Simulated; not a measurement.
# SiO2C4AlH11, a composed functional: a self-consistent calculation at fixed positions

Program: an electronic-structure code (development build), plane waves with its own PAW datasets. The system is an isolated atom, molecule or cluster in a periodic box.

## Input

Lengths are in Å, energies in eV and positions fractional. Keys for the starting density, mixing and convergence are left out.

```yaml
crystal:
  lattice:
    - [12.280419, 0.0, 0.0]
    - [0.0, 13.394215, 0.0]
    - [0.0, 0.0, 17.442336]
  atoms:
    - { symbol: Si, position: [0.431057547, 0.591191803, 0.434829503] }
    - { symbol: O, position: [0.361462992, 0.514952009, 0.501274389] }
    - { symbol: C, position: [0.433816754, 0.485417464, 0.553191265] }
    - { symbol: C, position: [0.546569798, 0.517788302, 0.385120107] }
    - { symbol: C, position: [0.486266862, 0.435710397, 0.336356955] }
    - { symbol: C, position: [0.578004408, 0.376512635, 0.291220107] }
    - { symbol: Al, position: [0.433319918, 0.529536451, 0.639380781] }
    - { symbol: O, position: [0.41478008, 0.572398057, 0.745509035] }
    - { symbol: H, position: [0.363315918, 0.627305245, 0.372497905] }
    - { symbol: H, position: [0.48928491, 0.668594464, 0.470027902] }
    - { symbol: H, position: [0.504527087, 0.435250951, 0.536662643] }
    - { symbol: H, position: [0.588025816, 0.476487236, 0.426606759] }
    - { symbol: H, position: [0.58959942, 0.561568314, 0.356009356] }
    - { symbol: H, position: [0.442057875, 0.395312747, 0.367010686] }
    - { symbol: H, position: [0.44415317, 0.475145911, 0.288610104] }
    - { symbol: H, position: [0.638537008, 0.418378749, 0.26962333] }
    - { symbol: H, position: [0.621453898, 0.331405536, 0.338988084] }
    - { symbol: H, position: [0.541504467, 0.332414245, 0.254490965] }
    - { symbol: H, position: [0.409229773, 0.645798195, 0.741062146] }
kpoints:
  mp_grid: { grid: [1, 1, 1], shift: [0.0, 0.0, 0.0] }
magnetization:
  spin_polarized: true
scf:
  occupations: { method: fermi_dirac, width: 0.0117 }
hamiltonian:
  pseudopotentials: { kind: paw }
  xc: { exchange: r2scan, correlation: pbesol }
total_charge: 1
basis:
  ecutwfc: 500
```

## Result

- Free energy: -3501.1943 eV per cell, -184.2734 eV per atom (its zero depends on the PAW datasets)
- Energy extrapolated to zero smearing: -3501.1943 eV per cell
- Valence electrons: 45
- k-points at the start of the run: 1
- Spin: collinear
- Total spin moment of the cell: about 1.0 μB

Electrons near each atom are the smooth valence density's integral over a sphere (radii in Å: Si 1.40, O 0.95, C 1.06, Al 1.40, H 0.66). The spheres may overlap, only waves up to 11 Å⁻¹ are summed, and the values aren't ionic charges. The spin moments are the program's own, from other spheres that don't overlap.

| Atom | Electrons | Spin moment, μB |
|---|---|---|
| Si 1 | 4.48 | 0.00 |
| O 2 | 5.97 | 0.10 |
| C 3 | 4.70 | 0.13 |
| C 4 | 4.71 | 0.00 |
| C 5 | 4.70 | 0.00 |
| C 6 | 4.73 | 0.00 |
| Al 7 | 2.63 | 0.01 |
| O 8 | 5.75 | 0.00 |
| H 9 | 0.75 | 0.01 |
| H 10 | 0.79 | 0.00 |
| H 11 | 0.82 | -0.01 |
| H 12 | 0.95 | 0.00 |
| H 13 | 1.09 | 0.00 |
| H 14 | 1.12 | 0.00 |
| H 15 | 0.87 | 0.00 |
| H 16 | 1.00 | 0.00 |
| H 17 | 0.81 | 0.00 |
| H 18 | 1.04 | 0.00 |
| H 19 | 0.99 | 0.00 |

Long-wave Fourier components of the smooth valence density, as its integral over the cell times exp(-iG·r), in electrons:

| h k l | d, Å | Re | Im |
|---|---|---|---|
| 0 0 1 | 17.442 | -26.3 | -7.60 |
| 0 1 0 | 13.394 | -38.5 | 0.56 |
| 1 0 0 | 12.280 | -37.6 | -8.16 |
| 0 1 1 | 10.623 | 15.2 | 3.98 |
| 0 1 -1 | 10.623 | 31.2 | -6.51 |
| 1 0 1 | 10.041 | 28.9 | 13.2 |
| 1 0 -1 | 10.041 | 14.2 | -0.41 |
| 1 1 0 | 9.052 | 37.2 | 7.83 |
| 1 -1 0 | 9.052 | 26.9 | 8.14 |
| 0 0 2 | 8.721 | -1.72 | 11.8 |
| 1 1 1 | 8.034 | -19.9 | -10.7 |
| 1 1 -1 | 8.034 | -21.6 | 0.33 |
| 1 -1 1 | 8.034 | -30.1 | -11.1 |
| 1 -1 -1 | 8.034 | -4.29 | -2.83 |

This state isn't known to be the ground state.
